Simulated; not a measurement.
# Se4ErRb2, a composed functional: a self-consistent calculation at fixed positions

Program: an electronic-structure code (development build), plane waves with its own PAW datasets. The cell is a crystal's, with a point defect. It was generated, and needn't be a real material.

## Input

Lengths are in Å, energies in eV and positions fractional. Keys for the starting density, mixing and convergence are left out.

```yaml
crystal:
  lattice:
    - [6.080618, 3.532803, -0.059867]
    - [-2.014752, 3.51181, -0.001466]
    - [1.972139, 1.142828, 7.099061]
  atoms:
    - { symbol: Se, position: [0.290558, 0.479956, 0.670913] }
    - { symbol: Se, position: [0.778748, 0.038741, 0.627243] }
    - { symbol: Se, position: [0.1926, 0.981363, 0.310226] }
    - { symbol: Se, position: [0.739561, 0.495498, 0.342564] }
    - { symbol: Er, position: [0.51486, 0.068196, 0.500811] }
    - { symbol: Rb, position: [0.016012, 0.029984, 0.97602] }
    - { symbol: Rb, position: [0.536396, 0.442965, 0.989797] }
kpoints:
  mp_grid: { grid: [3, 5, 3], shift: [0.5, 0.0, 0.5] }
magnetization:
  spin_polarized: false
scf:
  occupations: { method: cold, width: 0.0771 }
  lower_state_search: "off"
hamiltonian:
  pseudopotentials: { kind: paw }
  xc: { exchange: rpbe, correlation: pbe }
total_charge: -1
basis:
  ecutwfc: 420
```

## Result

- Free energy: -40540.8422 eV per cell, -5791.5489 eV per atom (its zero depends on the PAW datasets)
- Energy extrapolated to zero smearing: -40540.8498 eV per cell
- Valence electrons: 105
- k-points at the start of the run: 23
- Spin: not polarised

Electrons near each atom are the smooth valence density's integral over a sphere (radii in Å: Se 1.40, Er 1.40, Rb 1.40). The spheres may overlap, only waves up to 11 Å⁻¹ are summed, and the values aren't ionic charges.

| Atom | Electrons |
|---|---|
| Se 1 | 15.24 |
| Se 2 | 15.19 |
| Se 3 | 14.91 |
| Se 4 | 15.19 |
| Er 5 | 20.62 |
| Rb 6 | 7.56 |
| Rb 7 | 7.53 |

Long-wave Fourier components of the smooth valence density, as its integral over the cell times exp(-iG·r), in electrons:

| h k l | d, Å | Re | Im |
|---|---|---|---|
| 0 0 1 | 7.118 | -36.3 | -0.82 |
| 1 0 0 | 6.714 | -16.5 | 3.77 |
| 1 0 1 | 5.825 | 19.3 | -11.8 |
| 1 0 -1 | 4.288 | 14.8 | -2.09 |
| 0 1 0 | 4.049 | 15.4 | -13.8 |
| 1 0 2 | 3.622 | -18.7 | 15.3 |
| 0 0 2 | 3.559 | 4.93 | -0.98 |
| 0 1 -1 | 3.520 | -19.3 | 9.02 |
| 0 1 1 | 3.518 | -9.80 | 3.74 |
| 1 1 0 | 3.475 | 8.96 | 7.50 |
| 2 0 1 | 3.459 | -0.35 | 0.11 |
| 1 -1 0 | 3.459 | 1.02 | -7.98 |
| 2 0 0 | 3.357 | -17.3 | -5.48 |
| 1 1 1 | 3.331 | -20.9 | -11.5 |

This state isn't known to be the ground state.
